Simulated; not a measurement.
# Bi2K2F12, PBE: a self-consistent calculation at fixed positions

Program: an electronic-structure code (development build), plane waves with its own PAW datasets. The cell is a slab in vacuum. It was generated, and needn't be a real material.

## Input

Lengths are in Å, energies in eV and positions fractional. Keys for the starting density, mixing and convergence are left out.

```yaml
crystal:
  lattice:
    - [5.056035, 0.0, 0.0]
    - [0.328087, -10.305691, 0.0]
    - [0.0, 0.0, 13.870851]
  atoms:
    - { symbol: Bi, position: [0.013694, 0.249926, 0.365101] }
    - { symbol: Bi, position: [0.961632, 0.736506, 0.361058] }
    - { symbol: K, position: [0.541837, 0.012412, 0.166624] }
    - { symbol: K, position: [0.511166, 0.52492, 0.154281] }
    - { symbol: F, position: [0.248634, 0.249899, 0.250421] }
    - { symbol: F, position: [0.663895, 0.760454, 0.261128] }
    - { symbol: F, position: [0.694542, 0.271489, 0.088539] }
    - { symbol: F, position: [0.291242, 0.745694, 0.089113] }
    - { symbol: F, position: [0.274046, 0.105033, 0.024726] }
    - { symbol: F, position: [0.107982, 0.882081, 0.251689] }
    - { symbol: F, position: [0.697205, 0.103834, 0.323546] }
    - { symbol: F, position: [0.808109, 0.887104, 0.086734] }
    - { symbol: F, position: [0.731561, 0.594759, 0.030334] }
    - { symbol: F, position: [0.841113, 0.380079, 0.267855] }
    - { symbol: F, position: [0.192694, 0.600542, 0.317301] }
    - { symbol: F, position: [0.110903, 0.391993, 0.084293] }
kpoints:
  mp_grid: { grid: [4, 2, 1], shift: [0.0, 0.0, 0.0] }
magnetization:
  spin_polarized: false
scf:
  occupations: { method: cold, width: 0.0722 }
  lower_state_search: "off"
hamiltonian:
  pseudopotentials: { kind: paw }
  xc: pbe
basis:
  ecutwfc: 420
```

## Result

- Free energy: -37554.7842 eV per cell, -2347.1740 eV per atom (its zero depends on the PAW datasets)
- Energy extrapolated to zero smearing: -37554.7905 eV per cell
- Valence electrons: 132
- k-points at the start of the run: 6
- Spin: not polarised

Electrons near each atom are the smooth valence density's integral over a sphere (radii in Å: Bi 1.40, K 1.40, F 0.96). The spheres may overlap, only waves up to 11 Å⁻¹ are summed, and the values aren't ionic charges.

| Atom | Electrons |
|---|---|
| Bi 1 | 12.74 |
| Bi 2 | 12.90 |
| K 3 | 7.94 |
| K 4 | 7.92 |
| F 5 | 6.66 |
| F 6 | 6.64 |
| F 7 | 6.38 |
| F 8 | 6.39 |
| F 9 | 6.38 |
| F 10 | 6.57 |
| F 11 | 6.60 |
| F 12 | 6.44 |
| F 13 | 6.43 |
| F 14 | 6.64 |
| F 15 | 6.74 |
| F 16 | 6.38 |

Long-wave Fourier components of the smooth valence density, as its integral over the cell times exp(-iG·r), in electrons:

| h k l | d, Å | Re | Im |
|---|---|---|---|
| 0 0 1 | 13.871 | 21.6 | -93.3 |
| 0 1 0 | 10.306 | -2.03 | 0.29 |
| 0 1 1 | 8.272 | 0.03 | 1.48 |
| 0 1 -1 | 8.272 | -1.69 | -0.14 |
| 0 0 2 | 6.935 | -20.9 | -4.35 |
| 0 1 2 | 5.754 | -0.45 | -1.08 |
| 0 1 -2 | 5.754 | -3.37 | -1.54 |
| 0 2 0 | 5.153 | -23.5 | -1.99 |
| 1 0 0 | 5.053 | 15.5 | 6.43 |
| 0 2 1 | 4.830 | 18.9 | 22.5 |
| 0 2 -1 | 4.830 | 11.8 | -14.6 |
| 1 0 1 | 4.748 | -15.2 | -11.3 |
| 1 0 -1 | 4.748 | -24.8 | 11.9 |
| 0 0 3 | 4.624 | 30.4 | -16.3 |

This state isn't known to be the ground state.
